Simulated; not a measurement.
# Ce2Pd6B2, PBE: a self-consistent calculation at fixed positions

Program: an electronic-structure code (development build), plane waves with its own PAW datasets. The cell is a slab in vacuum. It was generated, and needn't be a real material.

## Input

Lengths are in Å, energies in eV and positions fractional. Keys for the starting density, mixing and convergence are left out.

```yaml
crystal:
  lattice:
    - [6.182475, 0.0, 0.0]
    - [0.075381, -4.21835, 0.0]
    - [0.0, 0.0, 18.789347]
  atoms:
    - { symbol: Ce, position: [0.86282, 0.035088, 0.043771] }
    - { symbol: Ce, position: [0.37508, 0.049296, 0.211789] }
    - { symbol: Pd, position: [0.38912, 0.010928, 0.040541] }
    - { symbol: Pd, position: [0.893852, 0.033174, 0.191742] }
    - { symbol: Pd, position: [0.646368, 0.480539, 0.110021] }
    - { symbol: Pd, position: [0.109018, 0.501637, 0.284416] }
    - { symbol: Pd, position: [0.141854, 0.482471, 0.11017] }
    - { symbol: Pd, position: [0.614083, 0.497656, 0.279909] }
    - { symbol: B, position: [0.374627, 0.517712, 0.04353] }
    - { symbol: B, position: [0.887886, 0.481193, 0.196134] }
kpoints:
  mp_grid: { grid: [3, 4, 1], shift: [0.0, 0.5, 0.0] }
magnetization:
  spin_polarized: false
scf:
  occupations: { method: fermi_dirac }
  lower_state_search: "off"
hamiltonian:
  pseudopotentials: { kind: paw }
  xc: pbe
basis:
  ecutwfc: 420
```

## Result

- Free energy: -55300.0530 eV per cell, -5530.0053 eV per atom (its zero depends on the PAW datasets)
- Energy extrapolated to zero smearing: -55299.7502 eV per cell
- Valence electrons: 138
- k-points at the start of the run: 6
- Spin: not polarised

Electrons near each atom are the smooth valence density's integral over a sphere (radii in Å: Ce 1.40, Pd 1.40, B 1.15). The spheres may overlap, only waves up to 11 Å⁻¹ are summed, and the values aren't ionic charges.

| Atom | Electrons |
|---|---|
| Ce 1 | 9.45 |
| Ce 2 | 9.34 |
| Pd 3 | 17.46 |
| Pd 4 | 17.59 |
| Pd 5 | 17.58 |
| Pd 6 | 17.20 |
| Pd 7 | 17.62 |
| Pd 8 | 17.17 |
| B 9 | 3.09 |
| B 10 | 3.13 |

Long-wave Fourier components of the smooth valence density, as its integral over the cell times exp(-iG·r), in electrons:

| h k l | d, Å | Re | Im |
|---|---|---|---|
| 0 0 1 | 18.789 | 61.6 | -96.7 |
| 0 0 2 | 9.395 | -23.1 | -53.8 |
| 0 0 3 | 6.263 | -0.23 | -6.06 |
| 1 0 0 | 6.181 | 0.42 | 0.46 |
| 1 0 1 | 5.872 | -0.57 | -8.04 |
| 1 0 -1 | 5.872 | -8.56 | 3.68 |
| 1 0 2 | 5.164 | -9.35 | -10.7 |
| 1 0 -2 | 5.164 | -15.3 | -5.80 |
| 0 0 4 | 4.697 | 11.7 | -30.8 |
| 1 0 3 | 4.399 | -17.8 | -3.66 |
| 1 0 -3 | 4.399 | -8.63 | -16.9 |
| 0 1 0 | 4.218 | -19.0 | -11.1 |
| 0 1 1 | 4.116 | 0.28 | 16.9 |
| 0 1 -1 | 4.116 | 15.9 | -29.5 |

This state isn't known to be the ground state.
